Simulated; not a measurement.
# Cr3C3Ti3, a composed functional: a self-consistent calculation at fixed positions

Program: an electronic-structure code (development build), plane waves with its own PAW datasets. The cell is a known structure type with other elements put in, at an estimated volume. It was generated, and needn't be a real material.

## Input

Lengths are in Å, energies in eV and positions fractional. Keys for the starting density, mixing and convergence are left out.

```yaml
crystal:
  lattice:
    - [5.911085, 0.0, 0.0]
    - [-2.955543, 5.119151, 0.0]
    - [0.0, 0.0, 3.038393]
  atoms:
    - { symbol: Cr, position: [0.2536, 0.0, 0.0] }
    - { symbol: Cr, position: [0.7464, 0.7464, 0.0] }
    - { symbol: Cr, position: [0.0, 0.2536, 0.0] }
    - { symbol: C, position: [0.3333, 0.6667, 0.0] }
    - { symbol: C, position: [0.6667, 0.3333, 0.0] }
    - { symbol: Ti, position: [0.5937, 0.0, 0.5] }
    - { symbol: Ti, position: [0.4063, 0.4063, 0.5] }
    - { symbol: Ti, position: [0.0, 0.5937, 0.5] }
    - { symbol: C, position: [0.0, 0.0, 0.5] }
kpoints:
  mp_grid: { grid: [4, 4, 6], shift: [0.0, 0.0, 0.5] }
magnetization:
  spin_polarized: false
scf:
  occupations: { method: fermi_dirac }
  lower_state_search: "off"
hamiltonian:
  pseudopotentials: { kind: paw }
  xc: { exchange: r2scan, correlation: pbe }
basis:
  ecutwfc: 500
```

## Result

- Free energy: -18417.4824 eV per cell, -2046.3869 eV per atom (its zero depends on the PAW datasets)
- Energy extrapolated to zero smearing: -18417.3242 eV per cell
- Valence electrons: 90
- k-points at the start of the run: 21
- Spin: not polarised

Electrons near each atom are the smooth valence density's integral over a sphere (radii in Å: Cr 1.40, C 1.06, Ti 1.40). The spheres may overlap, only waves up to 11 Å⁻¹ are summed, and the values aren't ionic charges.

| Atom | Electrons |
|---|---|
| Cr 1 | 14.15 |
| Cr 2 | 14.15 |
| Cr 3 | 14.15 |
| C 4 | 3.81 |
| C 5 | 3.81 |
| Ti 6 | 11.39 |
| Ti 7 | 11.39 |
| Ti 8 | 11.39 |
| C 9 | 3.95 |

Long-wave Fourier components of the smooth valence density, as its integral over the cell times exp(-iG·r), in electrons:

| h k l | d, Å | Re | Im |
|---|---|---|---|
| 0 1 0 | 5.119 | 4.92 | 0.00 |
| 1 0 0 | 5.119 | 4.92 | 0.00 |
| 1 -1 0 | 5.119 | 4.91 | 0.00 |
| 0 0 1 | 3.038 | 8.73 | 0.00 |
| 1 1 0 | 2.955 | -12.0 | -4.35 |
| 1 -2 0 | 2.955 | -12.0 | -4.35 |
| 2 -1 0 | 2.955 | -12.0 | 4.35 |
| 0 1 1 | 2.613 | 8.45 | 0.00 |
| 0 1 -1 | 2.613 | 8.45 | 0.00 |
| 1 0 1 | 2.613 | 8.45 | 0.00 |
| 1 0 -1 | 2.613 | 8.45 | 0.00 |
| 1 -1 1 | 2.613 | 8.45 | 0.00 |
| 1 -1 -1 | 2.613 | 8.45 | 0.00 |
| 0 2 0 | 2.560 | 2.75 | 0.00 |

This state isn't known to be the ground state.
